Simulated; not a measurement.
# RbCoO3, r2SCAN: a self-consistent calculation at fixed positions

Program: an electronic-structure code (development build), plane waves with its own PAW datasets. The cell is a known structure type with other elements put in, at an estimated volume. It was generated, and needn't be a real material.

## Input

Lengths are in Å, energies in eV and positions fractional. Keys for the starting density, mixing and convergence are left out.

```yaml
crystal:
  lattice:
    - [4.03394884, 0.0, 0.0]
    - [0.01126458, 4.03392794, 0.0]
    - [0.01126458, 0.01123472, 4.03391799]
  atoms:
    - { symbol: Rb, position: [0.0, 0.0, 0.0] }
    - { symbol: Co, position: [0.488, 0.488, 0.488] }
    - { symbol: O, position: [0.5116, 0.5116, 0.0195] }
    - { symbol: O, position: [0.0195, 0.5116, 0.5116] }
    - { symbol: O, position: [0.5116, 0.0195, 0.5116] }
kpoints:
  mp_grid: { grid: [5, 5, 5], shift: [0.0, 0.0, 0.0] }
magnetization:
  spin_polarized: false
scf:
  occupations: { method: fermi_dirac, width: 0.0929 }
  lower_state_search: "off"
hamiltonian:
  pseudopotentials: { kind: paw }
  xc: r2scan
basis:
  ecutwfc: 500
```

## Result

- Free energy: -10110.4677 eV per cell, -2022.0935 eV per atom (its zero depends on the PAW datasets)
- Energy extrapolated to zero smearing: -10110.3260 eV per cell
- Valence electrons: 44
- k-points at the start of the run: 19
- Spin: not polarised

Electrons near each atom are the smooth valence density's integral over a sphere (radii in Å: Rb 1.40, Co 1.39, O 0.95). The spheres may overlap, only waves up to 11 Å⁻¹ are summed, and the values aren't ionic charges.

| Atom | Electrons |
|---|---|
| Rb 1 | 7.51 |
| Co 2 | 16.90 |
| O 3 | 5.50 |
| O 4 | 5.50 |
| O 5 | 5.50 |

Long-wave Fourier components of the smooth valence density, as its integral over the cell times exp(-iG·r), in electrons:

| h k l | d, Å | Re | Im |
|---|---|---|---|
| 0 0 1 | 4.034 | -13.2 | -0.95 |
| 1 0 0 | 4.034 | -13.2 | -0.95 |
| 0 1 0 | 4.034 | -13.2 | -0.95 |
| 0 1 1 | 2.856 | 11.6 | 2.91 |
| 1 0 1 | 2.856 | 11.6 | 2.91 |
| 1 1 0 | 2.856 | 11.6 | 2.91 |
| 1 0 -1 | 2.848 | 11.6 | 0.00 |
| 0 1 -1 | 2.848 | 11.6 | 0.00 |
| 1 -1 0 | 2.848 | 11.6 | 0.00 |
| 1 1 1 | 2.336 | 2.65 | -5.35 |
| 1 -1 1 | 2.327 | 2.72 | -1.80 |
| 1 -1 -1 | 2.327 | 2.72 | 1.80 |
| 1 1 -1 | 2.327 | 2.72 | -1.80 |
| 0 0 2 | 2.017 | 20.1 | -0.15 |

This state isn't known to be the ground state.
